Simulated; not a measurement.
# Pt2Sn2, r2SCAN: a self-consistent calculation at fixed positions

Program: an electronic-structure code (development build), plane waves with its own PAW datasets. The cell matches entry 9008913 of the Crystallography Open Database, at 1.043 times its volume per atom.

## Input

Lengths are in Å, energies in eV and positions fractional. Keys for the starting density, mixing and convergence are left out.

```yaml
crystal:
  lattice:
    - [4.16112193, 0.0, 0.0]
    - [-2.08056097, 3.60363504, 0.0]
    - [0.0, 0.0, 5.50489151]
  atoms:
    - { symbol: Pt, position: [0.0, 0.0, 0.0] }
    - { symbol: Pt, position: [0.0, 0.0, 0.5] }
    - { symbol: Sn, position: [0.33333, 0.66667, 0.25] }
    - { symbol: Sn, position: [0.66666, 0.33333, 0.75] }
kpoints:
  mp_grid: { grid: [5, 5, 3], shift: [0.0, 0.0, 0.0] }
magnetization:
  spin_polarized: false
scf:
  occupations: { method: fermi_dirac }
  lower_state_search: "off"
hamiltonian:
  pseudopotentials: { kind: paw }
  xc: r2scan
basis:
  ecutwfc: 500
```

## Result

- Free energy: -37153.3049 eV per cell, -9288.3262 eV per atom (its zero depends on the PAW datasets)
- Energy extrapolated to zero smearing: -37153.2763 eV per cell
- Valence electrons: 64
- k-points at the start of the run: 10
- Spin: not polarised

Electrons near each atom are the smooth valence density's integral over a sphere (radii in Å: Pt 1.40, Sn 1.40). The spheres may overlap, only waves up to 11 Å⁻¹ are summed, and the values aren't ionic charges.

| Atom | Electrons |
|---|---|
| Pt 1 | 17.14 |
| Pt 2 | 17.14 |
| Sn 3 | 12.28 |
| Sn 4 | 12.28 |

Long-wave Fourier components of the smooth valence density, as its integral over the cell times exp(-iG·r), in electrons:

| h k l | d, Å | Re | Im |
|---|---|---|---|
| 1 -1 0 | 3.604 | 15.8 | 0.00 |
| 0 1 0 | 3.604 | 15.8 | 0.00 |
| 1 0 0 | 3.604 | 15.8 | 0.00 |
| 1 -1 1 | 3.015 | 14.1 | 0.00 |
| 1 -1 -1 | 3.015 | -14.1 | 0.00 |
| 0 1 1 | 3.015 | 14.1 | 0.00 |
| 0 1 -1 | 3.015 | -14.1 | 0.00 |
| 1 0 1 | 3.015 | -14.1 | 0.00 |
| 1 0 -1 | 3.015 | 14.1 | 0.00 |
| 0 0 2 | 2.752 | 4.99 | 0.00 |
| 0 1 2 | 2.187 | 20.6 | 0.00 |
| 0 1 -2 | 2.187 | 20.6 | 0.00 |
| 1 0 2 | 2.187 | 20.6 | 0.00 |
| 1 0 -2 | 2.187 | 20.6 | 0.00 |

This state isn't known to be the ground state.
